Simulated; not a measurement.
# Co2Rb2Br6, r2SCAN: a self-consistent calculation at fixed positions

Program: an electronic-structure code (development build), plane waves with its own PAW datasets. The cell is a known structure type with other elements put in, then strained and with its atoms displaced. It was generated, and needn't be a real material.

## Input

Lengths are in Å, energies in eV and positions fractional. Keys for the starting density, mixing and convergence are left out.

```yaml
crystal:
  lattice:
    - [3.805776, 6.469666, 0.085833]
    - [-3.497447, 6.291652, 0.008358]
    - [0.066176, 0.04645, 6.346538]
  atoms:
    - { symbol: Co, position: [0.037929, 0.983649, 0.00801] }
    - { symbol: Co, position: [2.1e-05, 0.994745, 0.50369] }
    - { symbol: Rb, position: [0.312742, 0.340915, 0.755705] }
    - { symbol: Rb, position: [0.685515, 0.6682, 0.232855] }
    - { symbol: Br, position: [0.17547, 0.676223, 0.253841] }
    - { symbol: Br, position: [0.325495, 0.81305, 0.772236] }
    - { symbol: Br, position: [0.145953, 0.148276, 0.245778] }
    - { symbol: Br, position: [0.84296, 0.310546, 0.746079] }
    - { symbol: Br, position: [0.696191, 0.155201, 0.239317] }
    - { symbol: Br, position: [0.84693, 0.84321, 0.741108] }
kpoints:
  mp_grid: { grid: [3, 3, 3], shift: [0.5, 0.5, 0.0] }
magnetization:
  spin_polarized: false
scf:
  occupations: { method: fermi_dirac }
  lower_state_search: "off"
hamiltonian:
  pseudopotentials: { kind: paw }
  xc: r2scan
basis:
  ecutwfc: 500
```

## Result

- Free energy: -33585.4862 eV per cell, -3358.5486 eV per atom (its zero depends on the PAW datasets)
- Energy extrapolated to zero smearing: -33585.3210 eV per cell
- Valence electrons: 94
- k-points at the start of the run: 14
- Spin: not polarised

Electrons near each atom are the smooth valence density's integral over a sphere (radii in Å: Co 1.39, Rb 1.40, Br 1.40). The spheres may overlap, only waves up to 11 Å⁻¹ are summed, and the values aren't ionic charges.

| Atom | Electrons |
|---|---|
| Co 1 | 16.49 |
| Co 2 | 16.36 |
| Rb 3 | 7.44 |
| Rb 4 | 7.43 |
| Br 5 | 6.14 |
| Br 6 | 6.14 |
| Br 7 | 6.19 |
| Br 8 | 6.12 |
| Br 9 | 6.12 |
| Br 10 | 6.12 |

Long-wave Fourier components of the smooth valence density, as its integral over the cell times exp(-iG·r), in electrons:

| h k l | d, Å | Re | Im |
|---|---|---|---|
| 1 0 0 | 6.468 | 33.4 | -3.55 |
| 1 1 0 | 6.375 | 32.9 | -1.44 |
| 0 0 1 | 6.345 | 1.76 | -0.41 |
| 0 1 0 | 6.204 | 31.1 | 2.86 |
| 1 0 1 | 4.588 | 2.35 | -4.26 |
| 1 1 1 | 4.529 | -3.77 | -3.98 |
| 1 0 -1 | 4.473 | -5.13 | -3.09 |
| 1 1 -1 | 4.466 | 3.55 | -2.85 |
| 0 1 -1 | 4.460 | -3.02 | 2.82 |
| 0 1 1 | 4.413 | 2.90 | 0.02 |
| 2 1 0 | 3.752 | 29.2 | -5.64 |
| 1 -1 0 | 3.648 | 28.9 | -2.66 |
| 1 2 0 | 3.597 | 29.7 | 0.13 |
| 2 1 1 | 3.262 | -4.20 | -5.76 |

This state isn't known to be the ground state.
